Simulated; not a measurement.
# Ca3V2O8, a composed functional: a self-consistent calculation at fixed positions

Program: an electronic-structure code (development build), plane waves with its own PAW datasets. The cell is strained, with displaced atoms. It was generated, and needn't be a real material.

## Input

Lengths are in Å, energies in eV and positions fractional. Keys for the starting density, mixing and convergence are left out.

```yaml
crystal:
  lattice:
    - [4.78154546, 2.77931617, -0.03980623]
    - [4.84941801, -2.90014414, -0.18450257]
    - [3.33745201, -0.20792263, -6.29030958]
  atoms:
    - { symbol: Ca, position: [0.0005489, 0.99941013, 0.99917248] }
    - { symbol: Ca, position: [0.80041654, 0.80059855, 0.59924586] }
    - { symbol: Ca, position: [0.2013831, 0.2001984, 0.39977444] }
    - { symbol: V, position: [0.5945332, 0.59358283, 0.21883451] }
    - { symbol: V, position: [0.40853556, 0.40509622, 0.7844559] }
    - { symbol: O, position: [0.73988734, 0.73125189, 0.29288063] }
    - { symbol: O, position: [0.26692949, 0.26567182, 0.70573654] }
    - { symbol: O, position: [0.67226626, 0.67670802, 0.95503707] }
    - { symbol: O, position: [0.32762998, 0.32494206, 0.04138158] }
    - { symbol: O, position: [0.78740859, 0.2491802, 0.69325436] }
    - { symbol: O, position: [0.75231681, 0.21274287, 0.30755873] }
    - { symbol: O, position: [0.21332063, 0.75088854, 0.30868265] }
    - { symbol: O, position: [0.24658629, 0.790427, 0.69251204] }
kpoints:
  mp_grid: { grid: [4, 4, 3], shift: [0.5, 0.5, 0.5] }
magnetization:
  spin_polarized: false
scf:
  occupations: { method: fermi_dirac }
  lower_state_search: "off"
hamiltonian:
  pseudopotentials: { kind: paw }
  xc:
    exchange: { pbe: { weight: 1.0, kappa: 0.714, mu: 0.1905 } }
    correlation: { pbe: { weight: 1.0, beta: 0.066 } }
basis:
  ecutwfc: 420
```

## Result

- Free energy: -15765.9501 eV per cell, -1212.7654 eV per atom (its zero depends on the PAW datasets)
- Energy extrapolated to zero smearing: -15765.9501 eV per cell
- Valence electrons: 104
- k-points at the start of the run: 24
- Spin: not polarised

Electrons near each atom are the smooth valence density's integral over a sphere (radii in Å: Ca 1.40, V 1.40, O 0.95). The spheres may overlap, only waves up to 11 Å⁻¹ are summed, and the values aren't ionic charges.

| Atom | Electrons |
|---|---|
| Ca 1 | 8.45 |
| Ca 2 | 8.50 |
| Ca 3 | 8.49 |
| V 4 | 14.71 |
| V 5 | 14.81 |
| O 6 | 5.74 |
| O 7 | 5.72 |
| O 8 | 5.76 |
| O 9 | 5.81 |
| O 10 | 5.67 |
| O 11 | 5.68 |
| O 12 | 5.66 |
| O 13 | 5.67 |

Long-wave Fourier components of the smooth valence density, as its integral over the cell times exp(-iG·r), in electrons:

| h k l | d, Å | Re | Im |
|---|---|---|---|
| 0 0 1 | 6.205 | -0.76 | 0.11 |
| 1 0 0 | 4.709 | -8.50 | 0.12 |
| 1 1 1 | 4.707 | -10.7 | 0.26 |
| 0 1 0 | 4.694 | -8.40 | -0.05 |
| 0 1 1 | 4.487 | 5.91 | 0.17 |
| 1 0 1 | 4.254 | 5.44 | -0.24 |
| 1 1 0 | 4.201 | 7.46 | 0.10 |
| 1 1 2 | 3.419 | -11.6 | 0.53 |
| 1 0 -1 | 3.392 | -14.9 | 0.17 |
| 0 1 -1 | 3.278 | -14.5 | -0.35 |
| 0 0 2 | 3.102 | -19.8 | 0.60 |
| 0 1 2 | 3.073 | 20.0 | -0.31 |
| 1 0 2 | 2.919 | 18.9 | -0.63 |
| 1 1 -1 | 2.885 | 19.3 | -0.02 |

This state isn't known to be the ground state.
